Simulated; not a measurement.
# K2CdSeSO6, PBE: a self-consistent calculation at fixed positions

Program: an electronic-structure code (development build), plane waves with its own PAW datasets. The cell is a crystal's, with a point defect. It was generated, and needn't be a real material.

## Input

Lengths are in Å, energies in eV and positions fractional. Keys for the starting density, mixing and convergence are left out.

```yaml
crystal:
  lattice:
    - [5.754462, 0.163349, 0.104935]
    - [-2.735766, 4.922237, 0.052878]
    - [0.022021, -3.201086, 5.896768]
  atoms:
    - { symbol: K, position: [0.83924, 0.629551, 0.453376] }
    - { symbol: K, position: [0.180023, 0.377725, 0.602568] }
    - { symbol: Cd, position: [0.009637, 0.996859, 0.002525] }
    - { symbol: Se, position: [0.616355, 0.238123, 0.889004] }
    - { symbol: S, position: [0.39326, 0.743467, 0.120777] }
    - { symbol: O, position: [0.73685, 0.020289, 0.756236] }
    - { symbol: O, position: [0.726733, 0.464586, 0.76461] }
    - { symbol: O, position: [0.311413, 0.035726, 0.769293] }
    - { symbol: O, position: [0.269415, 0.991086, 0.249456] }
    - { symbol: O, position: [0.757852, 0.960108, 0.237285] }
    - { symbol: O, position: [0.248665, 0.501103, 0.231142] }
kpoints:
  mp_grid: { grid: [4, 4, 3], shift: [0.5, 0.5, 0.5] }
magnetization:
  spin_polarized: false
scf:
  occupations: { method: fermi_dirac }
  lower_state_search: "off"
hamiltonian:
  pseudopotentials: { kind: paw }
  xc: pbe
basis:
  ecutwfc: 420
```

## Result

- Free energy: -21103.3529 eV per cell, -1918.4866 eV per atom (its zero depends on the PAW datasets)
- Energy extrapolated to zero smearing: -21103.3529 eV per cell
- Valence electrons: 96
- k-points at the start of the run: 24
- Spin: not polarised

Electrons near each atom are the smooth valence density's integral over a sphere (radii in Å: K 1.40, Cd 1.40, Se 1.40, S 1.32, O 0.95). The spheres may overlap, only waves up to 11 Å⁻¹ are summed, and the values aren't ionic charges.

| Atom | Electrons |
|---|---|
| K 1 | 7.86 |
| K 2 | 7.86 |
| Cd 3 | 18.75 |
| Se 4 | 17.76 |
| S 5 | 5.94 |
| O 6 | 5.84 |
| O 7 | 5.78 |
| O 8 | 5.94 |
| O 9 | 5.59 |
| O 10 | 5.58 |
| O 11 | 5.65 |

Long-wave Fourier components of the smooth valence density, as its integral over the cell times exp(-iG·r), in electrons:

| h k l | d, Å | Re | Im |
|---|---|---|---|
| 0 0 1 | 5.960 | 21.2 | 7.96 |
| 1 0 0 | 4.978 | 6.65 | 5.44 |
| 0 1 -1 | 4.759 | 5.63 | -6.94 |
| 1 -1 0 | 4.682 | 6.79 | -7.63 |
| 0 1 0 | 4.440 | 18.2 | -9.89 |
| 1 0 -1 | 4.334 | 13.6 | 9.70 |
| 1 -1 1 | 4.291 | 16.6 | -11.4 |
| 1 0 1 | 3.455 | -10.3 | -3.09 |
| 1 -1 -1 | 3.275 | -6.77 | 1.67 |
| 0 1 -2 | 3.263 | -7.37 | -1.26 |
| 0 0 2 | 2.980 | -5.08 | 6.09 |
| 0 1 1 | 2.967 | 35.3 | -7.69 |
| 1 1 -1 | 2.953 | 27.6 | 2.35 |
| 1 -1 2 | 2.895 | 33.4 | -12.5 |

This state isn't known to be the ground state.
